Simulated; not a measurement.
# IrBaO3, PBE: a self-consistent calculation at fixed positions

Program: an electronic-structure code (development build), plane waves with its own PAW datasets. The cell is strained, with displaced atoms. It was generated, and needn't be a real material.

## Input

Lengths are in Å, energies in eV and positions fractional. Keys for the starting density, mixing and convergence are left out.

```yaml
crystal:
  lattice:
    - [4.163381, -0.008062, -0.02301]
    - [-0.008062, 4.125359, 0.110826]
    - [-0.02301, 0.110826, 4.182039]
  atoms:
    - { symbol: Ir, position: [0.999448, 0.008731, 0.041152] }
    - { symbol: Ba, position: [0.452088, 0.494298, 0.503668] }
    - { symbol: O, position: [0.501998, 0.010425, 0.964002] }
    - { symbol: O, position: [0.003391, 0.494476, 0.97856] }
    - { symbol: O, position: [0.994308, 0.028125, 0.527997] }
kpoints:
  mp_grid: { grid: [4, 5, 4], shift: [0.5, 0.0, 0.0] }
magnetization:
  spin_polarized: false
scf:
  occupations: { method: fermi_dirac }
  lower_state_search: "off"
hamiltonian:
  pseudopotentials: { kind: paw }
  xc: pbe
basis:
  ecutwfc: 420
```

## Result

- Free energy: -19586.8512 eV per cell, -3917.3702 eV per atom (its zero depends on the PAW datasets)
- Energy extrapolated to zero smearing: -19586.7772 eV per cell
- Valence electrons: 45
- k-points at the start of the run: 40
- Spin: not polarised

Electrons near each atom are the smooth valence density's integral over a sphere (radii in Å: Ir 1.40, Ba 1.40, O 0.95). The spheres may overlap, only waves up to 11 Å⁻¹ are summed, and the values aren't ionic charges.

| Atom | Electrons |
|---|---|
| Ir 1 | 15.97 |
| Ba 2 | 7.39 |
| O 3 | 5.61 |
| O 4 | 5.63 |
| O 5 | 5.63 |

Long-wave Fourier components of the smooth valence density, as the integral over the cell of the density times exp(-iG·r), in electrons:

| h k l | d, Å | Re | Im |
|---|---|---|---|
| 0 0 1 | 4.177 | 11.6 | -0.27 |
| 1 0 0 | 4.163 | 12.4 | -1.46 |
| 0 1 0 | 4.121 | 12.0 | -2.30 |
| 0 1 1 | 3.015 | 8.58 | -1.49 |
| 1 0 -1 | 2.965 | 8.22 | 3.03 |
| 1 -1 0 | 2.934 | 8.20 | 2.36 |
| 1 0 1 | 2.933 | 8.07 | -1.37 |
| 1 1 0 | 2.924 | 8.15 | 0.26 |
| 0 1 -1 | 2.858 | 7.70 | 1.30 |
| 1 -1 -1 | 2.454 | -5.64 | 1.82 |
| 1 1 1 | 2.430 | -5.67 | -3.00 |
| 1 1 -1 | 2.362 | -5.30 | 2.34 |
| 1 -1 1 | 2.351 | -5.36 | -3.41 |
| 0 0 2 | 2.089 | 15.3 | -1.99 |

This state isn't known to be the ground state.
